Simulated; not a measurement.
# Lu2Rh4, r2SCAN: a self-consistent calculation at fixed positions

Program: an electronic-structure code (development build), plane waves with its own PAW datasets. The cell is strained, with displaced atoms. It was generated, and needn't be a real material.

## Input

Lengths are in Å, energies in eV and positions fractional. Keys for the starting density, mixing and convergence are left out.

```yaml
crystal:
  lattice:
    - [-0.034724, 3.66425, 3.759663]
    - [3.556926, -0.023271, 3.74821]
    - [3.632281, 3.728152, -0.098626]
  atoms:
    - { symbol: Lu, position: [0.983749, 0.017713, 0.01365] }
    - { symbol: Lu, position: [0.255016, 0.228232, 0.276164] }
    - { symbol: Rh, position: [0.567426, 0.624096, 0.653706] }
    - { symbol: Rh, position: [0.130182, 0.618213, 0.640074] }
    - { symbol: Rh, position: [0.625618, 0.610317, 0.121376] }
    - { symbol: Rh, position: [0.575781, 0.130029, 0.666033] }
kpoints:
  mp_grid: { grid: [4, 4, 4], shift: [0.5, 0.5, 0.5] }
magnetization:
  spin_polarized: false
scf:
  occupations: { method: fermi_dirac }
  lower_state_search: "off"
hamiltonian:
  pseudopotentials: { kind: paw }
  xc: r2scan
basis:
  ecutwfc: 500
```

## Result

- Free energy: -55152.5241 eV per cell, -9192.0874 eV per atom (its zero depends on the PAW datasets)
- Energy extrapolated to zero smearing: -55152.4614 eV per cell
- Valence electrons: 118
- k-points at the start of the run: 32
- Spin: not polarised

Electrons near each atom are the smooth valence density's integral over a sphere (radii in Å: Lu 1.40, Rh 1.40). The spheres may overlap, only waves up to 11 Å⁻¹ are summed, and the values aren't ionic charges.

| Atom | Electrons |
|---|---|
| Lu 1 | 22.96 |
| Lu 2 | 22.96 |
| Rh 3 | 16.61 |
| Rh 4 | 16.61 |
| Rh 5 | 16.48 |
| Rh 6 | 16.56 |

Long-wave Fourier components of the smooth valence density, as the integral over the cell of the density times exp(-iG·r), in electrons:

| h k l | d, Å | Re | Im |
|---|---|---|---|
| 0 0 1 | 4.369 | 3.65 | 2.03 |
| 1 0 0 | 4.271 | -4.92 | -6.79 |
| 0 1 0 | 4.251 | 2.35 | -5.03 |
| 1 1 1 | 4.220 | 1.03 | 0.56 |
| 1 1 0 | 3.801 | 2.17 | -1.82 |
| 1 0 1 | 3.707 | 4.61 | 4.17 |
| 0 1 1 | 3.611 | -1.05 | -3.55 |
| 0 1 -1 | 2.685 | 31.2 | 4.56 |
| 1 0 -1 | 2.657 | 28.4 | 14.8 |
| 2 1 1 | 2.624 | 32.2 | -1.11 |
| 1 1 2 | 2.600 | 30.2 | -11.5 |
| 1 2 1 | 2.580 | 30.6 | -2.16 |
| 1 -1 0 | 2.573 | 30.3 | 0.59 |
| 1 1 -1 | 2.312 | 30.6 | -23.4 |

This state isn't known to be the ground state.
